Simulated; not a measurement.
# Ba2BeYP6, Hartree-Fock: a self-consistent calculation at fixed positions

Program: an electronic-structure code (development build), plane waves with its own PAW datasets. The cell is a known structure type with other elements put in, at an estimated volume. It was generated, and needn't be a real material.

## Input

Lengths are in Å, energies in eV and positions fractional. Keys for the starting density, mixing and convergence are left out.

```yaml
crystal:
  lattice:
    - [0.0, 4.561752, 4.561752]
    - [4.561752, 0.0, 4.561752]
    - [4.561752, 4.561752, 0.0]
  atoms:
    - { symbol: Ba, position: [0.25, 0.25, 0.25] }
    - { symbol: Ba, position: [0.75, 0.75, 0.75] }
    - { symbol: Be, position: [0.0, 0.0, 0.0] }
    - { symbol: "Y", position: [0.5, 0.5, 0.5] }
    - { symbol: P, position: [0.754, 0.246, 0.246] }
    - { symbol: P, position: [0.246, 0.754, 0.246] }
    - { symbol: P, position: [0.246, 0.754, 0.754] }
    - { symbol: P, position: [0.754, 0.246, 0.754] }
    - { symbol: P, position: [0.246, 0.246, 0.754] }
    - { symbol: P, position: [0.754, 0.754, 0.246] }
kpoints:
  mp_grid: { grid: [2, 2, 2], shift: [0, 0, 0] }
magnetization:
  spin_polarized: false
scf:
  occupations: { method: fermi_dirac }
hamiltonian:
  pseudopotentials: { kind: paw }
  xc: hf
basis:
  ecutwfc: 420
```

## Result

The hybrid ran on the mesh above. Its free energy and density were then corrected to a 4×4×4 mesh, by adding the change that a PBE run showed between the two meshes.

- Free energy: -20102.5041 eV per cell, -2010.2504 eV per atom (its zero depends on the PAW datasets)
- Valence electrons: 63
- k-points at the start of the run: 3
- Spin: not polarised

Electrons near each atom are the smooth valence density's integral over a sphere (radii in Å: Ba 1.40, Be 1.31, Y 1.40, P 1.39). The spheres may overlap, only waves up to 11 Å⁻¹ are summed, and the values aren't ionic charges.

| Atom | Electrons |
|---|---|
| Ba 1 | 7.42 |
| Ba 2 | 7.42 |
| Be 3 | 2.35 |
| Y 4 | 10.09 |
| P 5 | 4.54 |
| P 6 | 4.54 |
| P 7 | 4.54 |
| P 8 | 4.54 |
| P 9 | 4.54 |
| P 10 | 4.54 |

Long-wave Fourier components of the smooth valence density, as its integral over the cell times exp(-iG·r), in electrons:

| h k l | d, Å | Re | Im |
|---|---|---|---|
| 0 0 1 | 5.268 | -6.62 | 0.00 |
| 0 1 0 | 5.268 | -6.62 | 0.00 |
| 1 0 0 | 5.268 | -6.62 | 0.00 |
| 1 1 1 | 5.268 | -6.62 | 0.00 |
| 0 1 1 | 4.562 | 3.40 | 0.00 |
| 1 0 1 | 4.562 | 3.40 | 0.00 |
| 1 1 0 | 4.562 | 3.40 | 0.00 |
| 0 1 -1 | 3.226 | 9.98 | 0.00 |
| 1 0 -1 | 3.226 | 9.98 | 0.00 |
| 1 1 2 | 3.226 | 9.98 | 0.00 |
| 1 2 1 | 3.226 | 9.98 | 0.00 |
| 1 -1 0 | 3.226 | 9.98 | 0.00 |
| 2 1 1 | 3.226 | 9.98 | 0.00 |
| 0 1 2 | 2.751 | -4.32 | 0.00 |

This state isn't known to be the ground state.
